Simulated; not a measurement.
# CuC2N2S2, r2SCAN +U: a self-consistent calculation at fixed positions

Program: an electronic-structure code (development build), plane waves with its own PAW datasets. The cell matches entry 1559345 of the Crystallography Open Database, at 1.039 times its volume per atom.

## Input

Lengths are in Å, energies in eV and positions fractional. Keys for the starting density, mixing and convergence are left out.

```yaml
crystal:
  lattice:
    - [3.96565552, 0.0, 0.0]
    - [-2.28406268, 5.25306871, 0.0]
    - [0.52786493, 1.11911415, 6.01882476]
  atoms:
    - { symbol: Cu, position: [0.0, 0.0, 0.0] }
    - { symbol: C, position: [0.73998, 0.51547, 0.78756] }
    - { symbol: C, position: [0.26002, 0.48453, 0.21244] }
    - { symbol: "N", position: [0.12878, 0.28463, 0.15861] }
    - { symbol: "N", position: [0.87122, 0.71537, 0.84139] }
    - { symbol: S, position: [0.54961, 0.22294, 0.71543] }
    - { symbol: S, position: [0.45039, 0.77706, 0.28457] }
kpoints:
  mp_grid: { grid: [5, 4, 3], shift: [0.5, 0.5, 0.0] }
magnetization:
  spin_polarized: true
scf:
  occupations: { method: fermi_dirac }
hamiltonian:
  pseudopotentials: { kind: paw }
  xc: r2scan
  hubbard:
    projectors: all-electron-ortho-atomic
    sites: [{ species: Cu, l: d, u_eff: 5.15 }]
basis:
  ecutwfc: 500
```

## Result

- Free energy: -9713.1965 eV per cell, -1387.5995 eV per atom (its zero depends on the PAW datasets)
- Energy extrapolated to zero smearing: -9713.1952 eV per cell
- Valence electrons: 49
- k-points at the start of the run: 30
- Spin: collinear
- Total spin moment of the cell: about 1.0 μB

Electrons near each atom are the smooth valence density's integral over a sphere (radii in Å: Cu 1.40, C 1.06, N 1.02, S 1.32). The spheres may overlap, only waves up to 11 Å⁻¹ are summed, and the values aren't ionic charges. The spin moments are the program's own, from other spheres that don't overlap.

| Atom | Electrons | Spin moment, μB |
|---|---|---|
| Cu 1 | 18.68 | 0.57 |
| C 2 | 4.81 | 0.00 |
| C 3 | 4.81 | 0.00 |
| N 4 | 5.40 | 0.04 |
| N 5 | 5.40 | 0.04 |
| S 6 | 5.57 | 0.05 |
| S 7 | 5.57 | 0.05 |

Eigenvalues of the Hubbard occupation matrices (spin up; spin down):

- Cu 1 3d: 0.98 0.99 0.99 1.00 1.00; 0.48 0.99 0.99 0.99 1.00

Long-wave Fourier components of the smooth valence density, as the integral over the cell of the density times exp(-iG·r), in electrons:

| h k l | d, Å | Re | Im |
|---|---|---|---|
| 0 0 1 | 6.019 | 21.9 | 0.00 |
| 0 1 0 | 5.165 | 10.3 | 0.00 |
| 0 1 1 | 4.330 | 14.1 | 0.00 |
| 1 -1 0 | 3.776 | 17.8 | 0.00 |
| 0 1 -1 | 3.607 | 13.5 | 0.00 |
| 1 0 0 | 3.594 | 14.1 | 0.00 |
| 1 0 1 | 3.317 | 7.99 | 0.00 |
| 1 -1 1 | 3.238 | 32.1 | 0.00 |
| 1 -1 -1 | 3.160 | 3.44 | 0.00 |
| 0 0 2 | 3.009 | 3.18 | 0.00 |
| 1 0 -1 | 2.897 | 27.1 | 0.00 |
| 0 1 2 | 2.835 | 9.78 | 0.00 |
| 1 -2 0 | 2.693 | 10.4 | 0.00 |
| 0 2 0 | 2.582 | 7.80 | 0.00 |

This state isn't known to be the ground state.
